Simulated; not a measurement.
# Hg4Cd4Br4Se4, PBE: a self-consistent calculation at fixed positions

Program: an electronic-structure code (development build), plane waves with its own PAW datasets. The cell is a known structure type with other elements put in, at an estimated volume. It was generated, and needn't be a real material.

## Input

Lengths are in Å, energies in eV and positions fractional. Keys for the starting density, mixing and convergence are left out.

```yaml
crystal:
  lattice:
    - [9.198184, 0.0, 0.0]
    - [4.599092, -9.381268, 0.0]
    - [0.0, 0.0, -4.709583]
  atoms:
    - { symbol: Hg, position: [0.7382, 0.0, 0.5] }
    - { symbol: Hg, position: [0.2618, 0.0, 0.5] }
    - { symbol: Hg, position: [0.8529, 0.2942, 0.5] }
    - { symbol: Hg, position: [0.1471, 0.7058, 0.5] }
    - { symbol: Cd, position: [0.5736, 0.2794, 0.0] }
    - { symbol: Cd, position: [0.4264, 0.7206, 0.0] }
    - { symbol: Cd, position: [0.853, 0.7206, 0.0] }
    - { symbol: Cd, position: [0.147, 0.2794, 0.0] }
    - { symbol: Br, position: [0.7525, 0.495, 0.0] }
    - { symbol: Br, position: [0.2475, 0.505, 0.0] }
    - { symbol: Br, position: [0.5, 0.0, 0.0] }
    - { symbol: Br, position: [0.0, 0.0, 0.0] }
    - { symbol: Se, position: [0.6078, 0.2586, 0.5] }
    - { symbol: Se, position: [0.3922, 0.7414, 0.5] }
    - { symbol: Se, position: [0.8664, 0.7414, 0.5] }
    - { symbol: Se, position: [0.1336, 0.2586, 0.5] }
kpoints:
  mp_grid: { grid: [2, 2, 4], shift: [0.0, 0.0, 0.5] }
magnetization:
  spin_polarized: false
scf:
  occupations: { method: methfessel_paxton, width: 0.0872 }
  lower_state_search: "off"
hamiltonian:
  pseudopotentials: { kind: paw }
  xc: pbe
basis:
  ecutwfc: 420
```

## Result

- Free energy: -121278.9042 eV per cell, -7579.9315 eV per atom (its zero depends on the PAW datasets)
- Energy extrapolated to zero smearing: -121278.9012 eV per cell
- Valence electrons: 252
- k-points at the start of the run: 6
- Spin: not polarised

Electrons near each atom are the smooth valence density's integral over a sphere (radii in Å: Hg 1.40, Cd 1.40, Br 1.40, Se 1.40). The spheres may overlap, only waves up to 11 Å⁻¹ are summed, and the values aren't ionic charges.

| Atom | Electrons |
|---|---|
| Hg 1 | 18.66 |
| Hg 2 | 18.66 |
| Hg 3 | 18.69 |
| Hg 4 | 18.69 |
| Cd 5 | 18.97 |
| Cd 6 | 18.97 |
| Cd 7 | 18.97 |
| Cd 8 | 18.97 |
| Br 9 | 6.07 |
| Br 10 | 6.07 |
| Br 11 | 6.02 |
| Br 12 | 6.03 |
| Se 13 | 15.44 |
| Se 14 | 15.44 |
| Se 15 | 15.44 |
| Se 16 | 15.44 |

Long-wave Fourier components of the smooth valence density, as its integral over the cell times exp(-iG·r), in electrons:

| h k l | d, Å | Re | Im |
|---|---|---|---|
| 0 1 0 | 9.381 | 10.2 | 0.00 |
| 1 0 0 | 8.259 | 5.58 | 0.00 |
| 1 1 0 | 8.259 | 5.58 | 0.00 |
| 1 2 0 | 5.172 | -17.1 | 0.00 |
| 1 -1 0 | 5.172 | -17.1 | 0.00 |
| 0 0 1 | 4.710 | -31.9 | 0.00 |
| 0 2 0 | 4.691 | -91.1 | 0.00 |
| 2 1 0 | 4.599 | -92.0 | 0.00 |
| 0 1 1 | 4.209 | -31.3 | 0.00 |
| 0 1 -1 | 4.209 | -31.3 | 0.00 |
| 2 0 0 | 4.130 | -25.4 | 0.00 |
| 2 2 0 | 4.130 | -25.4 | 0.00 |
| 1 0 1 | 4.091 | -22.3 | 0.00 |
| 1 0 -1 | 4.091 | -22.3 | 0.00 |

This state isn't known to be the ground state.
